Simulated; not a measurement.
# EuC5H15, r2SCAN: a self-consistent calculation at fixed positions

Program: an electronic-structure code (development build), plane waves with its own PAW datasets. The system is an isolated atom, molecule or cluster in a periodic box.

## Input

Lengths are in Å, energies in eV and positions fractional. Keys for the starting density, mixing and convergence are left out.

```yaml
crystal:
  lattice:
    - [16.80043, 0.0, 0.0]
    - [0.0, 16.80043, 0.0]
    - [0.0, 0.0, 16.80043]
  atoms:
    - { symbol: Eu, position: [0.5, 0.5, 0.5] }
    - { symbol: C, position: [0.655820129, 0.5, 0.5] }
    - { symbol: H, position: [0.677230295, 0.5, 0.561244814] }
    - { symbol: H, position: [0.677230295, 0.446960436, 0.469377593] }
    - { symbol: H, position: [0.677230295, 0.553039564, 0.469377593] }
    - { symbol: C, position: [0.422089935, 0.63494419, 0.5] }
    - { symbol: H, position: [0.411384852, 0.653485938, 0.561244814] }
    - { symbol: H, position: [0.457318463, 0.68000572, 0.469377593] }
    - { symbol: H, position: [0.365451242, 0.626966156, 0.469377593] }
    - { symbol: C, position: [0.422089935, 0.36505581, 0.5] }
    - { symbol: H, position: [0.411384852, 0.346514062, 0.561244814] }
    - { symbol: H, position: [0.365451242, 0.373033844, 0.469377593] }
    - { symbol: H, position: [0.457318463, 0.31999428, 0.469377593] }
    - { symbol: C, position: [0.5, 0.5, 0.655820129] }
    - { symbol: H, position: [0.5, 0.561244814, 0.677230295] }
    - { symbol: H, position: [0.446960436, 0.469377593, 0.677230295] }
    - { symbol: H, position: [0.553039564, 0.469377593, 0.677230295] }
    - { symbol: C, position: [0.5, 0.5, 0.344179871] }
    - { symbol: H, position: [0.5, 0.561244814, 0.322769705] }
    - { symbol: H, position: [0.553039564, 0.469377593, 0.322769705] }
    - { symbol: H, position: [0.446960436, 0.469377593, 0.322769705] }
kpoints:
  mp_grid: { grid: [1, 1, 1], shift: [0.0, 0.0, 0.0] }
magnetization:
  spin_polarized: false
scf:
  occupations: { method: gaussian, width: 0.1171 }
  lower_state_search: standard
hamiltonian:
  pseudopotentials: { kind: paw }
  xc: r2scan
basis:
  ecutwfc: 500
```

## Result

- Free energy: -10268.4185 eV per cell, -488.9723 eV per atom (its zero depends on the PAW datasets)
- Energy extrapolated to zero smearing: -10268.3983 eV per cell
- Valence electrons: 52
- k-points at the start of the run: 1
- Spin: not polarised

Electrons near each atom are the smooth valence density's integral over a sphere (radii in Å: Eu 1.40, C 1.06, H 0.66). The spheres may overlap, only waves up to 11 Å⁻¹ are summed, and the values aren't ionic charges.

| Atom | Electrons |
|---|---|
| Eu 1 | 14.62 |
| C 2 | 4.33 |
| H 3 | 0.87 |
| H 4 | 0.87 |
| H 5 | 0.87 |
| C 6 | 4.33 |
| H 7 | 0.87 |
| H 8 | 0.87 |
| H 9 | 0.87 |
| C 10 | 4.32 |
| H 11 | 0.87 |
| H 12 | 0.87 |
| H 13 | 0.87 |
| C 14 | 4.30 |
| H 15 | 0.87 |
| H 16 | 0.87 |
| H 17 | 0.87 |
| C 18 | 4.30 |
| H 19 | 0.87 |
| H 20 | 0.87 |
| H 21 | 0.87 |

Long-wave Fourier components of the smooth valence density, as its integral over the cell times exp(-iG·r), in electrons:

| h k l | d, Å | Re | Im |
|---|---|---|---|
| 0 0 1 | 16.800 | -44.0 | -0.02 |
| 0 1 0 | 16.800 | -45.5 | 0.00 |
| 1 0 0 | 16.800 | -45.5 | -0.84 |
| 0 1 1 | 11.880 | 37.9 | -0.02 |
| 0 1 -1 | 11.880 | 37.9 | 0.00 |
| 1 0 1 | 11.880 | 37.9 | 0.80 |
| 1 0 -1 | 11.880 | 37.9 | 0.82 |
| 1 1 0 | 11.880 | 39.9 | -1.58 |
| 1 -1 0 | 11.880 | 39.8 | -1.52 |
| 1 1 1 | 9.700 | -32.6 | 1.54 |
| 1 1 -1 | 9.700 | -32.7 | 1.49 |
| 1 -1 1 | 9.700 | -32.6 | 1.51 |
| 1 -1 -1 | 9.700 | -32.7 | 1.44 |
| 0 0 2 | 8.400 | 27.9 | 0.14 |

This state isn't known to be the ground state.
